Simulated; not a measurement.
# C2GeH3, PBE: a self-consistent calculation at fixed positions

Program: an electronic-structure code (development build), plane waves with its own PAW datasets. The system is an isolated atom, molecule or cluster in a periodic box.

## Input

Lengths are in Å, energies in eV and positions fractional. Keys for the starting density, mixing and convergence are left out.

```yaml
crystal:
  lattice:
    - [11.292173, 0.0, 0.0]
    - [0.0, 11.598787, 0.0]
    - [0.0, 0.0, 9.569801]
  atoms:
    - { symbol: C, position: [0.582888747, 0.585251014, 0.473801099], spin: 0.0 }
    - { symbol: Ge, position: [0.47661093, 0.519359626, 0.491843813], spin: 0.0 }
    - { symbol: C, position: [0.341187609, 0.404493268, 0.49838056], spin: 1.0 }
    - { symbol: H, position: [0.662442309, 0.646920516, 0.473373298], spin: 0.0 }
    - { symbol: H, position: [0.348520096, 0.353079484, 0.59251182], spin: 0.0 }
    - { symbol: H, position: [0.337557691, 0.367019575, 0.40748818], spin: 0.0 }
kpoints:
  mp_grid: { grid: [1, 1, 1], shift: [0.0, 0.0, 0.0] }
magnetization:
  spin_polarized: true
scf:
  occupations: { method: gaussian, width: 0.0376 }
hamiltonian:
  pseudopotentials: { kind: paw }
  xc: pbe
basis:
  ecutwfc: 420
```

## Result

- Free energy: -4835.6305 eV per cell, -805.9384 eV per atom (its zero depends on the PAW datasets)
- Energy extrapolated to zero smearing: -4835.6305 eV per cell
- Valence electrons: 25
- k-points at the start of the run: 1
- Spin: collinear
- Total spin moment of the cell: about 1.0 μB

Electrons near each atom are the smooth valence density's integral over a sphere (radii in Å: C 1.06, Ge 1.40, H 0.66). The spheres may overlap, only waves up to 11 Å⁻¹ are summed, and the values aren't ionic charges. The spin moments are the program's own, from other spheres that don't overlap.

| Atom | Electrons | Spin moment, μB |
|---|---|---|
| C 1 | 4.51 | 0.05 |
| Ge 2 | 14.11 | 0.00 |
| C 3 | 4.09 | 0.12 |
| H 4 | 0.76 | 0.00 |
| H 5 | 0.86 | 0.00 |
| H 6 | 1.03 | 0.00 |

Long-wave Fourier components of the smooth valence density, as its integral over the cell times exp(-iG·r), in electrons:

| h k l | d, Å | Re | Im |
|---|---|---|---|
| 0 1 0 | 11.599 | -21.8 | 0.84 |
| 1 0 0 | 11.292 | -20.4 | -3.94 |
| 0 0 1 | 9.570 | -23.4 | -1.52 |
| 1 1 0 | 8.091 | 14.1 | 1.46 |
| 1 -1 0 | 8.091 | 22.5 | 5.09 |
| 0 1 1 | 7.382 | 21.1 | 0.42 |
| 0 1 -1 | 7.382 | 20.0 | -2.28 |
| 1 0 1 | 7.301 | 19.5 | 4.89 |
| 1 0 -1 | 7.301 | 18.9 | 2.33 |
| 1 1 1 | 6.179 | -14.1 | -2.18 |
| 1 1 -1 | 6.179 | -12.9 | -0.35 |
| 1 -1 1 | 6.179 | -20.9 | -6.22 |
| 1 -1 -1 | 6.179 | -21.4 | -3.44 |
| 0 2 0 | 5.799 | 14.5 | -2.06 |

This state isn't known to be the ground state.
